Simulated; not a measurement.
# Pr2Pd2K2O6, PBE: a self-consistent calculation at fixed positions

Program: an electronic-structure code (development build), plane waves with its own PAW datasets. The cell matches entry 4307587 of the Crystallography Open Database, at 1.018 times its volume per atom.

## Input

Lengths are in Å, energies in eV and positions fractional. Keys for the starting density, mixing and convergence are left out.

```yaml
crystal:
  lattice:
    - [0.0, 3.981336, 0.0]
    - [6.67077, -1.990668, 0.0]
    - [1.943014, 0.0, -7.17227]
  atoms:
    - { symbol: Pr, position: [0.65052, 0.30104, 0.91897] }
    - { symbol: Pr, position: [0.34948, 0.69896, 0.08103] }
    - { symbol: Pd, position: [0.00665, 0.0133, 0.22254] }
    - { symbol: Pd, position: [0.99335, 0.9867, 0.77746] }
    - { symbol: K, position: [0.35751, 0.71502, 0.56441] }
    - { symbol: K, position: [0.64249, 0.28498, 0.43559] }
    - { symbol: O, position: [0.8322, 0.6644, 0.867] }
    - { symbol: O, position: [0.1678, 0.3356, 0.133] }
    - { symbol: O, position: [0.4938, 0.9876, 0.8011] }
    - { symbol: O, position: [0.5062, 0.0124, 0.1989] }
    - { symbol: O, position: [0.1515, 0.303, 0.7199] }
    - { symbol: O, position: [0.8485, 0.697, 0.2801] }
kpoints:
  mp_grid: { grid: [5, 3, 3], shift: [0.5, 0.0, 0.5] }
magnetization:
  spin_polarized: false
scf:
  occupations: { method: fermi_dirac }
  lower_state_search: "off"
hamiltonian:
  pseudopotentials: { kind: paw }
  xc: pbe
basis:
  ecutwfc: 420
```

## Result

- Free energy: -34302.5663 eV per cell, -2858.5472 eV per atom (its zero depends on the PAW datasets)
- Energy extrapolated to zero smearing: -34302.1116 eV per cell
- Valence electrons: 116
- k-points at the start of the run: 23
- Spin: not polarised

Electrons near each atom are the smooth valence density's integral over a sphere (radii in Å: Pr 1.40, Pd 1.40, K 1.40, O 0.95). The spheres may overlap, only waves up to 11 Å⁻¹ are summed, and the values aren't ionic charges.

| Atom | Electrons |
|---|---|
| Pr 1 | 10.41 |
| Pr 2 | 10.41 |
| Pd 3 | 17.66 |
| Pd 4 | 17.66 |
| K 5 | 7.88 |
| K 6 | 7.88 |
| O 7 | 5.62 |
| O 8 | 5.62 |
| O 9 | 5.71 |
| O 10 | 5.71 |
| O 11 | 5.61 |
| O 12 | 5.61 |

Long-wave Fourier components of the smooth valence density, as its integral over the cell times exp(-iG·r), in electrons:

| h k l | d, Å | Re | Im |
|---|---|---|---|
| 0 0 1 | 7.172 | 19.4 | 0.00 |
| 0 1 0 | 6.439 | 24.1 | 0.00 |
| 0 1 1 | 5.570 | 6.56 | 0.00 |
| 0 1 -1 | 4.269 | 0.67 | 0.00 |
| 1 0 0 | 3.804 | 11.6 | 0.00 |
| 1 -1 0 | 3.804 | 11.6 | 0.00 |
| 0 0 2 | 3.586 | -27.2 | 0.00 |
| 0 1 2 | 3.553 | -26.3 | 0.00 |
| 1 0 1 | 3.473 | 2.22 | 0.00 |
| 1 -1 -1 | 3.473 | 2.22 | 0.00 |
| 0 2 1 | 3.274 | -1.06 | 0.00 |
| 1 0 -1 | 3.258 | 3.91 | 0.00 |
| 1 -1 1 | 3.258 | 3.91 | 0.00 |
| 0 2 0 | 3.219 | 1.87 | 0.00 |

This state isn't known to be the ground state.
